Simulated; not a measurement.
# Co2Si3Tb, r2SCAN: a self-consistent calculation at fixed positions

Program: an electronic-structure code (development build), plane waves with its own PAW datasets. The system is an isolated atom, molecule or cluster in a periodic box.

## Input

Lengths are in Å, energies in eV and positions fractional. Keys for the starting density, mixing and convergence are left out.

```yaml
crystal:
  lattice:
    - [14.179006, 0.0, 0.0]
    - [0.0, 15.637702, 0.0]
    - [0.0, 0.0, 14.413398]
  atoms:
    - { symbol: Co, position: [0.495283328, 0.527826555, 0.547824681], spin: 3 }
    - { symbol: Si, position: [0.607566361, 0.455665247, 0.572192895] }
    - { symbol: Si, position: [0.397688728, 0.471607819, 0.464652415] }
    - { symbol: Si, position: [0.498001861, 0.644172839, 0.613948162] }
    - { symbol: Tb, position: [0.57102156, 0.449244438, 0.386051838], spin: 6 }
    - { symbol: Co, position: [0.392433639, 0.355827161, 0.400916635], spin: 3 }
kpoints:
  mp_grid: { grid: [1, 1, 1], shift: [0.0, 0.0, 0.0] }
magnetization:
  spin_polarized: true
scf:
  occupations: { method: cold, width: 0.0921 }
hamiltonian:
  pseudopotentials: { kind: paw }
  xc: r2scan
basis:
  ecutwfc: 500
```

## Result

- Free energy: -22125.4324 eV per cell, -3687.5721 eV per atom (its zero depends on the PAW datasets)
- Energy extrapolated to zero smearing: -22125.4324 eV per cell
- Valence electrons: 65
- k-points at the start of the run: 1
- Spin: collinear
- Total spin moment of the cell: about 7.0 μB

Electrons near each atom are the smooth valence density's integral over a sphere (radii in Å: Co 1.39, Si 1.40, Tb 1.40). The spheres may overlap, only waves up to 11 Å⁻¹ are summed, and the values aren't ionic charges. The spin moments are the program's own, from other spheres that don't overlap.

| Atom | Electrons | Spin moment, μB |
|---|---|---|
| Co 1 | 17.42 | -0.05 |
| Si 2 | 3.42 | -0.01 |
| Si 3 | 3.83 | -0.02 |
| Si 4 | 3.06 | -0.09 |
| Tb 5 | 16.75 | 5.78 |
| Co 6 | 16.35 | 1.58 |

Long-wave Fourier components of the smooth valence density, as its integral over the cell times exp(-iG·r), in electrons:

| h k l | d, Å | Re | Im |
|---|---|---|---|
| 0 1 0 | 15.638 | -54.3 | -14.7 |
| 0 0 1 | 14.413 | -53.6 | -13.1 |
| 1 0 0 | 14.179 | -56.2 | -3.17 |
| 0 1 1 | 10.598 | 31.6 | 21.2 |
| 0 1 -1 | 10.598 | 58.8 | 1.56 |
| 1 1 0 | 10.504 | 42.1 | 10.4 |
| 1 -1 0 | 10.504 | 52.7 | -11.0 |
| 1 0 1 | 10.108 | 44.1 | 13.1 |
| 1 0 -1 | 10.108 | 49.0 | -6.83 |
| 1 1 1 | 8.489 | -23.5 | -12.6 |
| 1 1 -1 | 8.489 | -47.0 | -4.54 |
| 1 -1 1 | 8.489 | -55.1 | -3.21 |
| 1 -1 -1 | 8.489 | -33.0 | 18.9 |
| 0 2 0 | 7.819 | 30.5 | 20.1 |

A later search on this cell and these settings reached a state 6.8 meV per atom lower, so the state above isn't the ground state.
